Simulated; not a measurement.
# ScSePd3P3, r2SCAN: a self-consistent calculation at fixed positions

Program: an electronic-structure code (development build), plane waves with its own PAW datasets. The cell is a stack of two films. It was generated, and needn't be a real material.

## Input

Lengths are in Å, energies in eV and positions fractional. Keys for the starting density, mixing and convergence are left out.

```yaml
crystal:
  lattice:
    - [4.037205, -0.002354, 0.001108]
    - [-0.00308, 5.282488, 0.000978]
    - [0.00197, 0.001329, 7.183056]
  atoms:
    - { symbol: Sc, position: [0.48442, 0.251512, 0.139316] }
    - { symbol: Se, position: [0.514532, 0.742372, 0.130564] }
    - { symbol: Pd, position: [0.053725, 0.560277, 0.550511] }
    - { symbol: Pd, position: [0.106941, 0.819552, 0.837712] }
    - { symbol: Pd, position: [0.058914, 0.044016, 0.54479] }
    - { symbol: P, position: [0.071543, 0.293069, 0.851111] }
    - { symbol: P, position: [0.577575, 0.309579, 0.441894] }
    - { symbol: P, position: [0.567395, 0.830466, 0.629389] }
kpoints:
  mp_grid: { grid: [5, 4, 3], shift: [0.5, 0.0, 0.5] }
magnetization:
  spin_polarized: false
scf:
  occupations: { method: cold, width: 0.0268 }
  lower_state_search: "off"
hamiltonian:
  pseudopotentials: { kind: paw }
  xc: r2scan
basis:
  ecutwfc: 500
```

## Result

- Free energy: -30854.4050 eV per cell, -3856.8006 eV per atom (its zero depends on the PAW datasets)
- Energy extrapolated to zero smearing: -30854.4049 eV per cell
- Valence electrons: 96
- k-points at the start of the run: 31
- Spin: not polarised

Electrons near each atom are the smooth valence density's integral over a sphere (radii in Å: Sc 1.40, Se 1.40, Pd 1.40, P 1.39). The spheres may overlap, only waves up to 11 Å⁻¹ are summed, and the values aren't ionic charges.

| Atom | Electrons |
|---|---|
| Sc 1 | 9.72 |
| Se 2 | 15.00 |
| Pd 3 | 17.54 |
| Pd 4 | 17.50 |
| Pd 5 | 17.69 |
| P 6 | 4.38 |
| P 7 | 4.71 |
| P 8 | 4.67 |

Long-wave Fourier components of the smooth valence density, as its integral over the cell times exp(-iG·r), in electrons:

| h k l | d, Å | Re | Im |
|---|---|---|---|
| 0 0 1 | 7.183 | -10.9 | 10.4 |
| 0 1 0 | 5.282 | 5.69 | 16.9 |
| 0 1 1 | 4.256 | -7.04 | 14.5 |
| 0 1 -1 | 4.255 | 10.3 | 2.26 |
| 1 0 0 | 4.037 | 14.1 | -16.7 |
| 0 0 2 | 3.591 | 14.5 | -20.5 |
| 1 0 1 | 3.520 | -15.7 | 33.3 |
| 1 0 -1 | 3.519 | -36.4 | -28.6 |
| 1 -1 0 | 3.209 | -0.64 | -7.17 |
| 1 1 0 | 3.206 | 9.14 | 0.14 |
| 0 1 2 | 2.971 | -1.28 | -0.70 |
| 0 1 -2 | 2.970 | -2.31 | -8.16 |
| 1 -1 1 | 2.930 | 10.3 | -3.63 |
| 1 -1 -1 | 2.930 | -9.38 | 4.40 |

This state isn't known to be the ground state.
